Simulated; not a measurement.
# CaBi2O6, r2SCAN: a self-consistent calculation at fixed positions

Program: an electronic-structure code (development build), plane waves with its own PAW datasets. The cell is a known structure type with other elements put in, at an estimated volume. It was generated, and needn't be a real material.

## Input

Lengths are in Å, energies in eV and positions fractional. Keys for the starting density, mixing and convergence are left out.

```yaml
crystal:
  lattice:
    - [2.768546, 4.795262, 0.0]
    - [-2.768546, 4.795262, 0.0]
    - [0.0, 0.0, 5.336619]
  atoms:
    - { symbol: Ca, position: [0.0, 0.0, 0.0] }
    - { symbol: Bi, position: [0.33333, 0.33334, 0.5] }
    - { symbol: Bi, position: [0.66667, 0.66666, 0.5] }
    - { symbol: O, position: [0.6278, 0.3722, 0.2764] }
    - { symbol: O, position: [0.0, 0.6278, 0.2764] }
    - { symbol: O, position: [0.3722, 0.0, 0.2764] }
    - { symbol: O, position: [0.0, 0.3722, 0.7236] }
    - { symbol: O, position: [0.3722, 0.6278, 0.7236] }
    - { symbol: O, position: [0.6278, 0.0, 0.7236] }
kpoints:
  mp_grid: { grid: [4, 4, 4], shift: [0.0, 0.0, 0.0] }
magnetization:
  spin_polarized: false
scf:
  occupations: { method: fermi_dirac }
  lower_state_search: "off"
hamiltonian:
  pseudopotentials: { kind: paw }
  xc: r2scan
basis:
  ecutwfc: 500
```

## Result

- Free energy: -30052.7559 eV per cell, -3339.1951 eV per atom (its zero depends on the PAW datasets)
- Energy extrapolated to zero smearing: -30052.7558 eV per cell
- Valence electrons: 76
- k-points at the start of the run: 13
- Spin: not polarised

Electrons near each atom are the smooth valence density's integral over a sphere (radii in Å: Ca 1.40, Bi 1.40, O 0.95). The spheres may overlap, only waves up to 11 Å⁻¹ are summed, and the values aren't ionic charges.

| Atom | Electrons |
|---|---|
| Ca 1 | 8.26 |
| Bi 2 | 13.09 |
| Bi 3 | 13.09 |
| O 4 | 5.67 |
| O 5 | 5.67 |
| O 6 | 5.67 |
| O 7 | 5.67 |
| O 8 | 5.67 |
| O 9 | 5.67 |

Long-wave Fourier components of the smooth valence density, as the integral over the cell of the density times exp(-iG·r), in electrons:

| h k l | d, Å | Re | Im |
|---|---|---|---|
| 0 0 1 | 5.337 | -20.9 | 0.00 |
| 1 1 0 | 4.795 | -7.80 | 0.00 |
| 0 1 0 | 4.795 | -7.80 | 0.00 |
| 1 0 0 | 4.795 | -7.80 | 0.00 |
| 1 1 1 | 3.567 | 15.9 | 0.00 |
| 1 1 -1 | 3.567 | 15.9 | 0.00 |
| 0 1 1 | 3.567 | 15.9 | 0.00 |
| 0 1 -1 | 3.567 | 15.9 | 0.00 |
| 1 0 1 | 3.567 | 15.9 | 0.00 |
| 1 0 -1 | 3.567 | 15.9 | 0.00 |
| 1 2 0 | 2.768 | 7.31 | 0.00 |
| 2 1 0 | 2.768 | 7.31 | 0.00 |
| 1 -1 0 | 2.768 | 7.31 | 0.00 |
| 0 0 2 | 2.668 | -4.54 | 0.00 |

This state isn't known to be the ground state.
